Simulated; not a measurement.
# Eu2K2S4, PBE: a self-consistent calculation at fixed positions

Program: an electronic-structure code (development build), plane waves with its own PAW datasets. The cell is strained, with displaced atoms. It was generated, and needn't be a real material.

## Input

Lengths are in Å, energies in eV and positions fractional. Keys for the starting density, mixing and convergence are left out.

```yaml
crystal:
  lattice:
    - [6.309203, 3.642973, 0.001489]
    - [-2.103648, 3.643978, -0.000774]
    - [-2.101349, 1.2144, 7.46411]
  atoms:
    - { symbol: Eu, position: [0.24471, 0.19115, 0.523082] }
    - { symbol: Eu, position: [0.739868, 0.76373, 0.492986] }
    - { symbol: K, position: [0.018377, 0.991262, 0.96881] }
    - { symbol: K, position: [0.47198, 0.524563, 0.987054] }
    - { symbol: S, position: [0.113966, 0.597261, 0.738688] }
    - { symbol: S, position: [0.632909, 0.194586, 0.723495] }
    - { symbol: S, position: [0.389972, 0.859073, 0.305581] }
    - { symbol: S, position: [0.918739, 0.362543, 0.311731] }
kpoints:
  mp_grid: { grid: [3, 5, 3], shift: [0.0, 0.0, 0.5] }
magnetization:
  spin_polarized: false
scf:
  occupations: { method: fermi_dirac }
  lower_state_search: "off"
hamiltonian:
  pseudopotentials: { kind: paw }
  xc: pbe
basis:
  ecutwfc: 420
```

## Result

- Free energy: -24216.9036 eV per cell, -3027.1129 eV per atom (its zero depends on the PAW datasets)
- Energy extrapolated to zero smearing: -24216.0593 eV per cell
- Valence electrons: 76
- k-points at the start of the run: 23
- Spin: not polarised

Electrons near each atom are the smooth valence density's integral over a sphere (radii in Å: Eu 1.40, K 1.40, S 1.32). The spheres may overlap, only waves up to 11 Å⁻¹ are summed, and the values aren't ionic charges.

| Atom | Electrons |
|---|---|
| Eu 1 | 14.65 |
| Eu 2 | 14.64 |
| K 3 | 7.88 |
| K 4 | 7.85 |
| S 5 | 5.34 |
| S 6 | 5.28 |
| S 7 | 5.31 |
| S 8 | 5.30 |

Long-wave Fourier components of the smooth valence density, as its integral over the cell times exp(-iG·r), in electrons:

| h k l | d, Å | Re | Im |
|---|---|---|---|
| 0 0 1 | 7.465 | -19.5 | 4.36 |
| 1 0 0 | 7.191 | 0.64 | -2.65 |
| 1 0 -1 | 5.651 | -1.40 | -3.40 |
| 1 0 1 | 4.809 | 2.01 | -1.35 |
| 0 1 0 | 4.050 | 3.40 | 0.65 |
| 0 1 1 | 4.049 | -1.72 | 0.36 |
| 0 0 2 | 3.732 | 21.0 | 4.23 |
| 1 1 0 | 3.596 | -9.33 | -4.74 |
| 1 -1 -1 | 3.596 | -10.1 | 0.21 |
| 2 0 0 | 3.596 | -8.07 | -2.04 |
| 1 0 -2 | 3.554 | 1.80 | -2.78 |
| 1 -1 0 | 3.465 | 18.9 | -0.17 |
| 1 1 1 | 3.465 | 20.1 | 7.38 |
| 2 0 -1 | 3.464 | 18.7 | 3.01 |

This state isn't known to be the ground state.
